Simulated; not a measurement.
# O2Na2H2, a composed functional: a self-consistent calculation at fixed positions

Program: an electronic-structure code (development build), plane waves with its own PAW datasets. The cell is strained, with displaced atoms. It was generated, and needn't be a real material.

## Input

Lengths are in Å, energies in eV and positions fractional. Keys for the starting density, mixing and convergence are left out.

```yaml
crystal:
  lattice:
    - [3.415927, -0.025752, -0.000325]
    - [-0.025707, 3.507318, 0.055291]
    - [1.367769, 0.081754, 6.135018]
  atoms:
    - { symbol: O, position: [0.953584, 0.221381, 0.21836] }
    - { symbol: O, position: [0.067161, 0.757753, 0.772336] }
    - { symbol: Na, position: [0.477096, 0.238835, 0.85034] }
    - { symbol: Na, position: [0.516461, 0.712177, 0.15849] }
    - { symbol: H, position: [0.673493, 0.280255, 0.389439] }
    - { symbol: H, position: [0.306356, 0.742849, 0.620258] }
kpoints:
  mp_grid: { grid: [4, 3, 2], shift: [0, 0, 0] }
magnetization:
  spin_polarized: false
scf:
  occupations: { method: fermi_dirac, width: 0.0126 }
hamiltonian:
  pseudopotentials: { kind: paw }
  xc:
    exchange: pbe
    correlation: pbe
    exx: [{ coeff: 0.16, omega: 0.402 }, { coeff: 0.088 }]
basis:
  ecutwfc: 420
```

## Result

The hybrid ran on the mesh above. Its free energy and density were then corrected to a 5×5×3 mesh, by adding the change that a PBE run showed between the two meshes.

- Free energy: -4139.6258 eV per cell, -689.9376 eV per atom (its zero depends on the PAW datasets)
- Valence electrons: 32
- k-points at the start of the run: 14
- Spin: not polarised

Electrons near each atom are the smooth valence density's integral over a sphere (radii in Å: O 0.95, Na 1.40, H 0.66). The spheres may overlap, only waves up to 11 Å⁻¹ are summed, and the values aren't ionic charges.

| Atom | Electrons |
|---|---|
| O 1 | 5.55 |
| O 2 | 5.66 |
| Na 3 | 8.33 |
| Na 4 | 8.32 |
| H 5 | 0.58 |
| H 6 | 0.77 |

Long-wave Fourier components of the smooth valence density, as its integral over the cell times exp(-iG·r), in electrons:

| h k l | d, Å | Re | Im |
|---|---|---|---|
| 0 0 1 | 6.133 | 9.92 | -0.14 |
| 0 1 0 | 3.506 | -0.17 | -0.07 |
| 1 0 0 | 3.334 | -4.92 | -0.91 |
| 1 0 1 | 3.240 | -0.53 | -0.07 |
| 0 1 1 | 3.085 | 0.83 | 0.55 |
| 0 0 2 | 3.067 | -13.6 | -0.23 |
| 0 1 -1 | 3.004 | -1.59 | -1.80 |
| 1 0 -1 | 2.693 | -10.4 | -0.31 |
| 1 0 2 | 2.551 | -0.93 | -0.14 |
| 1 -1 0 | 2.442 | -0.09 | -0.20 |
| 1 1 0 | 2.391 | 3.66 | -0.05 |
| 1 -1 1 | 2.385 | 17.8 | -2.44 |
| 1 1 1 | 2.374 | -16.2 | -1.59 |
| 0 1 2 | 2.344 | 8.97 | 0.62 |

This state isn't known to be the ground state.
